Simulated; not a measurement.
# SbLu, PBE with spin-orbit coupling: a self-consistent calculation at fixed positions

Program: an electronic-structure code (development build), plane waves with its own PAW datasets. The cell is a known structure type with other elements put in, then strained and with its atoms displaced. It was generated, and needn't be a real material.

## Input

Lengths are in Å, energies in eV and positions fractional. Keys for the starting density, mixing and convergence are left out.

```yaml
crystal:
  lattice:
    - [0.001436, 2.86242, 2.860308]
    - [2.847381, 0.001102, 2.860641]
    - [2.847196, 2.862568, 0.001288]
  atoms:
    - { symbol: Sb, position: [0.475859, 0.514756, 0.509417] }
    - { symbol: Lu, position: [0.997079, 0.002539, 0.992251] }
kpoints:
  mp_grid: { grid: [6, 6, 6], shift: [0.0, 0.0, 0.0] }
magnetization:
  noncollinear: true
  spin_orbit: true
scf:
  occupations: { method: gaussian, width: 0.0814 }
hamiltonian:
  pseudopotentials: { kind: paw_fr }
  xc: pbe
basis:
  ecutwfc: 420
```

## Result

- Free energy: -21237.9733 eV per cell, -10618.9866 eV per atom (its zero depends on the PAW datasets)
- Energy extrapolated to zero smearing: -21237.9730 eV per cell
- Valence electrons: 40
- k-points at the start of the run: 112
- Spin: spinor wavefunctions, with every site's spin moment under 0.01 μB

Electrons near each atom are the smooth valence density's integral over a sphere (radii in Å: Sb 1.40, Lu 1.40). The spheres may overlap, only waves up to 11 Å⁻¹ are summed, and the values aren't ionic charges.

| Atom | Electrons |
|---|---|
| Sb 1 | 13.51 |
| Lu 2 | 23.07 |

Long-wave Fourier components of the smooth valence density, as its integral over the cell times exp(-iG·r), in electrons:

| h k l | d, Å | Re | Im |
|---|---|---|---|
| 1 1 1 | 3.299 | 8.43 | 0.93 |
| 0 1 0 | 3.298 | 8.49 | 0.61 |
| 0 0 1 | 3.297 | 8.45 | 1.46 |
| 1 0 0 | 3.297 | 8.56 | -1.13 |
| 1 0 1 | 2.862 | 25.2 | 1.91 |
| 1 1 0 | 2.860 | 25.2 | 0.55 |
| 0 1 1 | 2.847 | 25.0 | -0.75 |
| 2 1 1 | 2.023 | 18.5 | 1.77 |
| 0 1 -1 | 2.023 | 18.6 | -1.02 |
| 1 1 2 | 2.019 | 18.5 | 0.91 |
| 1 2 1 | 2.018 | 18.5 | -0.10 |
| 1 -1 0 | 2.018 | 18.3 | 1.86 |
| 1 0 -1 | 2.017 | 18.4 | 0.85 |
| 2 1 2 | 1.725 | 5.77 | 0.81 |

This state isn't known to be the ground state.
